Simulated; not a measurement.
# Sr4Li4Ba4, PBE: a self-consistent calculation at fixed positions

Program: an electronic-structure code (development build), plane waves with its own PAW datasets. The cell is a known structure type with other elements put in, at an estimated volume. It was generated, and needn't be a real material.

## Input

Lengths are in Å, energies in eV and positions fractional. Keys for the starting density, mixing and convergence are left out.

```yaml
crystal:
  lattice:
    - [8.323871, 0.0, 0.0]
    - [0.0, 4.984119, 0.0]
    - [0.0, 0.0, 8.749296]
  atoms:
    - { symbol: Sr, position: [0.0034, 0.25, 0.2909] }
    - { symbol: Sr, position: [0.4966, 0.75, 0.7909] }
    - { symbol: Sr, position: [0.5034, 0.25, 0.2091] }
    - { symbol: Sr, position: [0.9966, 0.75, 0.7091] }
    - { symbol: Li, position: [0.339, 0.75, 0.4243] }
    - { symbol: Li, position: [0.161, 0.25, 0.9243] }
    - { symbol: Li, position: [0.839, 0.75, 0.0757] }
    - { symbol: Li, position: [0.661, 0.25, 0.5757] }
    - { symbol: Ba, position: [0.2752, 0.25, 0.5927] }
    - { symbol: Ba, position: [0.2248, 0.75, 0.0927] }
    - { symbol: Ba, position: [0.7752, 0.25, 0.9073] }
    - { symbol: Ba, position: [0.7248, 0.75, 0.4073] }
kpoints:
  mp_grid: { grid: [2, 4, 2], shift: [0.5, 0.0, 0.5] }
magnetization:
  spin_polarized: false
scf:
  occupations: { method: fermi_dirac }
  lower_state_search: "off"
hamiltonian:
  pseudopotentials: { kind: paw }
  xc: pbe
basis:
  ecutwfc: 420
```

## Result

- Free energy: -38788.5079 eV per cell, -3232.3757 eV per atom (its zero depends on the PAW datasets)
- Energy extrapolated to zero smearing: -38788.2967 eV per cell
- Valence electrons: 92
- k-points at the start of the run: 3
- Spin: not polarised

Electrons near each atom are the smooth valence density's integral over a sphere (radii in Å: Sr 1.40, Li 1.40, Ba 1.40). The spheres may overlap, only waves up to 11 Å⁻¹ are summed, and the values aren't ionic charges.

| Atom | Electrons |
|---|---|
| Sr 1 | 8.11 |
| Sr 2 | 8.11 |
| Sr 3 | 8.11 |
| Sr 4 | 8.11 |
| Li 5 | 2.75 |
| Li 6 | 2.75 |
| Li 7 | 2.75 |
| Li 8 | 2.75 |
| Ba 9 | 7.50 |
| Ba 10 | 7.50 |
| Ba 11 | 7.50 |
| Ba 12 | 7.50 |

Long-wave Fourier components of the smooth valence density, as its integral over the cell times exp(-iG·r), in electrons:

| h k l | d, Å | Re | Im |
|---|---|---|---|
| 1 0 1 | 6.031 | 0.75 | 0.00 |
| 1 0 -1 | 6.031 | 0.75 | 0.00 |
| 0 0 2 | 4.375 | -8.44 | 0.00 |
| 0 1 1 | 4.331 | -8.50 | 0.00 |
| 0 1 -1 | 4.331 | 8.50 | 0.00 |
| 2 0 0 | 4.162 | 0.69 | 0.00 |
| 1 0 2 | 3.872 | -11.7 | 0.00 |
| 1 0 -2 | 3.872 | 11.7 | 0.00 |
| 1 1 1 | 3.842 | 9.84 | 0.00 |
| 1 1 -1 | 3.842 | 9.84 | 0.00 |
| 1 -1 1 | 3.842 | -9.84 | 0.00 |
| 1 -1 -1 | 3.842 | -9.84 | 0.00 |
| 2 0 1 | 3.758 | -0.79 | 0.00 |
| 2 0 -1 | 3.758 | 0.79 | 0.00 |

This state isn't known to be the ground state.
